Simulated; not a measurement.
# TbTe, PBE: a self-consistent calculation at fixed positions

Program: an electronic-structure code (development build), plane waves with its own PAW datasets. The cell is a known structure type with other elements put in, then strained and with its atoms displaced. It was generated, and needn't be a real material.

## Input

Lengths are in Å, energies in eV and positions fractional. Keys for the starting density, mixing and convergence are left out.

```yaml
crystal:
  lattice:
    - [-0.139878, 3.416644, 3.496394]
    - [3.04104, 0.115855, 3.240661]
    - [3.065005, 3.184875, 0.091891]
  atoms:
    - { symbol: Tb, position: [0.991009, 0.029006, 0.002652] }
    - { symbol: Te, position: [0.518293, 0.488908, 0.477551] }
kpoints:
  mp_grid: { grid: [5, 5, 5], shift: [0.5, 0.5, 0.0] }
magnetization:
  spin_polarized: false
scf:
  occupations: { method: fermi_dirac }
  lower_state_search: "off"
hamiltonian:
  pseudopotentials: { kind: paw }
  xc: pbe
basis:
  ecutwfc: 420
```

## Result

- Free energy: -16921.7276 eV per cell, -8460.8638 eV per atom (its zero depends on the PAW datasets)
- Energy extrapolated to zero smearing: -16921.2907 eV per cell
- Valence electrons: 35
- k-points at the start of the run: 63
- Spin: not polarised

Electrons near each atom are the smooth valence density's integral over a sphere (radii in Å: Tb 1.40, Te 1.40). The spheres may overlap, only waves up to 11 Å⁻¹ are summed, and the values aren't ionic charges.

| Atom | Electrons |
|---|---|
| Tb 1 | 16.83 |
| Te 2 | 14.23 |

Long-wave Fourier components of the smooth valence density, as its integral over the cell times exp(-iG·r), in electrons:

| h k l | d, Å | Re | Im |
|---|---|---|---|
| 1 0 0 | 3.961 | 2.33 | 2.13 |
| 1 1 1 | 3.736 | 2.20 | -3.00 |
| 0 0 1 | 3.610 | 2.41 | -1.77 |
| 0 1 0 | 3.576 | 2.12 | -3.16 |
| 1 1 0 | 3.306 | 22.6 | -2.03 |
| 1 0 1 | 3.228 | 22.3 | 0.75 |
| 0 1 1 | 3.119 | 21.2 | -0.33 |
| 2 1 1 | 2.440 | 17.4 | -0.99 |
| 1 0 -1 | 2.325 | 16.3 | -1.14 |
| 1 -1 0 | 2.280 | 15.8 | 0.87 |
| 1 2 1 | 2.216 | 15.1 | -1.71 |
| 1 1 2 | 2.207 | 15.3 | 0.19 |
| 0 1 -1 | 2.198 | 15.4 | -1.93 |
| 2 1 0 | 2.075 | 2.09 | 0.44 |

This state isn't known to be the ground state.
